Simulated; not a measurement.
# Sm2Ni4Sn4, PBE: a self-consistent calculation at fixed positions

Program: an electronic-structure code (development build), plane waves with its own PAW datasets. The cell is disordered. It was generated, and needn't be a real material.

## Input

Lengths are in Å, energies in eV and positions fractional. Keys for the starting density, mixing and convergence are left out.

```yaml
crystal:
  lattice:
    - [7.341529, 0.249276, 0.750017]
    - [1.589616, 5.494222, -0.486632]
    - [0.697217, 0.555019, 5.24861]
  atoms:
    - { symbol: Sm, position: [0.472405, 0.934347, 0.462031] }
    - { symbol: Sm, position: [0.225645, 0.522405, 0.550393] }
    - { symbol: Ni, position: [0.694073, 0.439275, 0.564355] }
    - { symbol: Ni, position: [0.314504, 0.792542, 0.059897] }
    - { symbol: Ni, position: [0.448941, 0.155308, 0.960042] }
    - { symbol: Ni, position: [0.592497, 0.435024, 0.136795] }
    - { symbol: Sn, position: [0.011416, 0.204635, 0.256563] }
    - { symbol: Sn, position: [0.849, 0.902975, 0.556961] }
    - { symbol: Sn, position: [0.073814, 0.037714, 0.78888] }
    - { symbol: Sn, position: [0.817339, 0.714613, 0.028155] }
kpoints:
  mp_grid: { grid: [3, 4, 4], shift: [0.5, 0.0, 0.5] }
magnetization:
  spin_polarized: false
scf:
  occupations: { method: fermi_dirac }
  lower_state_search: "off"
hamiltonian:
  pseudopotentials: { kind: paw }
  xc: pbe
basis:
  ecutwfc: 420
```

## Result

- Free energy: -63932.7862 eV per cell, -6393.2786 eV per atom (its zero depends on the PAW datasets)
- Energy extrapolated to zero smearing: -63931.9559 eV per cell
- Valence electrons: 160
- k-points at the start of the run: 24
- Spin: not polarised

Electrons near each atom are the smooth valence density's integral over a sphere (radii in Å: Sm 1.40, Ni 1.38, Sn 1.40). The spheres may overlap, only waves up to 11 Å⁻¹ are summed, and the values aren't ionic charges.

| Atom | Electrons |
|---|---|
| Sm 1 | 13.85 |
| Sm 2 | 13.75 |
| Ni 3 | 17.34 |
| Ni 4 | 17.46 |
| Ni 5 | 17.31 |
| Ni 6 | 17.43 |
| Sn 7 | 12.46 |
| Sn 8 | 12.61 |
| Sn 9 | 12.61 |
| Sn 10 | 12.33 |

Long-wave Fourier components of the smooth valence density, as its integral over the cell times exp(-iG·r), in electrons:

| h k l | d, Å | Re | Im |
|---|---|---|---|
| 1 0 0 | 6.859 | -18.7 | 3.09 |
| 0 1 0 | 5.477 | 3.76 | 0.72 |
| 0 0 1 | 5.175 | 5.16 | -5.27 |
| 1 1 0 | 5.072 | 16.2 | -14.3 |
| 1 0 1 | 4.678 | -11.6 | -3.03 |
| 1 1 1 | 3.933 | -14.0 | -9.67 |
| 0 1 -1 | 3.797 | 9.49 | -8.62 |
| 1 -1 0 | 3.771 | 5.30 | -23.0 |
| 1 0 -1 | 3.740 | -15.8 | -22.2 |
| 0 1 1 | 3.727 | 8.03 | 10.7 |
| 2 0 0 | 3.429 | 1.72 | 3.59 |
| 2 1 0 | 3.392 | 5.95 | 0.14 |
| 1 1 -1 | 3.375 | 13.9 | 2.41 |
| 1 -1 1 | 3.272 | 7.87 | -19.1 |

This state isn't known to be the ground state.
